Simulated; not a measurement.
# K2Br2F8, a composed functional: a self-consistent calculation at fixed positions

Program: an electronic-structure code (development build), plane waves with its own PAW datasets. The cell is strained, with displaced atoms. It was generated, and needn't be a real material.

## Input

Lengths are in Å, energies in eV and positions fractional. Keys for the starting density, mixing and convergence are left out.

```yaml
crystal:
  lattice:
    - [-0.001561, 6.342378, -0.004434]
    - [6.322489, -0.001561, -0.001047]
    - [3.161405, 3.174395, -5.678082]
  atoms:
    - { symbol: K, position: [0.046231, 0.032521, 0.963721] }
    - { symbol: K, position: [0.480515, 0.487983, 0.011977] }
    - { symbol: Br, position: [0.745951, 0.262242, 0.473064] }
    - { symbol: Br, position: [0.230704, 0.752145, 0.511739] }
    - { symbol: F, position: [0.832473, 0.32155, 0.675679] }
    - { symbol: F, position: [0.302965, 0.509612, 0.699074] }
    - { symbol: F, position: [0.469054, 0.963039, 0.705445] }
    - { symbol: F, position: [0.992414, 0.781507, 0.729704] }
    - { symbol: F, position: [0.680597, 0.520747, 0.276092] }
    - { symbol: F, position: [0.174027, 0.699789, 0.265816] }
    - { symbol: F, position: [0.992593, 0.181722, 0.314923] }
    - { symbol: F, position: [0.505279, 0.001841, 0.327291] }
kpoints:
  mp_grid: { grid: [3, 3, 3], shift: [0.0, 0.0, 0.5] }
magnetization:
  spin_polarized: false
scf:
  occupations: { method: fermi_dirac }
  lower_state_search: "off"
hamiltonian:
  pseudopotentials: { kind: paw }
  xc: { exchange: rpw86, correlation: lda }
basis:
  ecutwfc: 420
```

## Result

- Free energy: -15451.0539 eV per cell, -1287.5878 eV per atom (its zero depends on the PAW datasets)
- Energy extrapolated to zero smearing: -15450.8814 eV per cell
- Valence electrons: 88
- k-points at the start of the run: 14
- Spin: not polarised

Electrons near each atom are the smooth valence density's integral over a sphere (radii in Å: K 1.40, Br 1.40, F 0.96). The spheres may overlap, only waves up to 11 Å⁻¹ are summed, and the values aren't ionic charges.

| Atom | Electrons |
|---|---|
| K 1 | 7.80 |
| K 2 | 7.79 |
| Br 3 | 6.95 |
| Br 4 | 7.19 |
| F 5 | 6.67 |
| F 6 | 6.75 |
| F 7 | 6.67 |
| F 8 | 6.76 |
| F 9 | 6.70 |
| F 10 | 6.65 |
| F 11 | 6.75 |
| F 12 | 6.70 |

Long-wave Fourier components of the smooth valence density, as its integral over the cell times exp(-iG·r), in electrons:

| h k l | d, Å | Re | Im |
|---|---|---|---|
| 0 0 1 | 5.675 | -10.8 | 0.62 |
| 1 0 1 | 5.540 | 3.62 | -1.02 |
| 1 0 0 | 5.533 | 1.59 | -3.77 |
| 0 1 1 | 5.524 | -3.56 | 2.02 |
| 0 1 0 | 5.523 | -1.37 | 1.60 |
| 1 -1 0 | 4.479 | -11.8 | -1.09 |
| 1 1 1 | 4.477 | -5.87 | -1.06 |
| 1 -1 1 | 3.517 | 22.3 | -2.88 |
| 1 1 2 | 3.517 | 17.4 | -2.40 |
| 1 -1 -1 | 3.515 | 24.3 | -1.05 |
| 1 1 0 | 3.513 | 20.9 | -3.86 |
| 1 0 2 | 3.251 | -3.80 | 2.26 |
| 1 0 -1 | 3.247 | -2.83 | -5.07 |
| 0 1 2 | 3.247 | 4.21 | 2.08 |

This state isn't known to be the ground state.
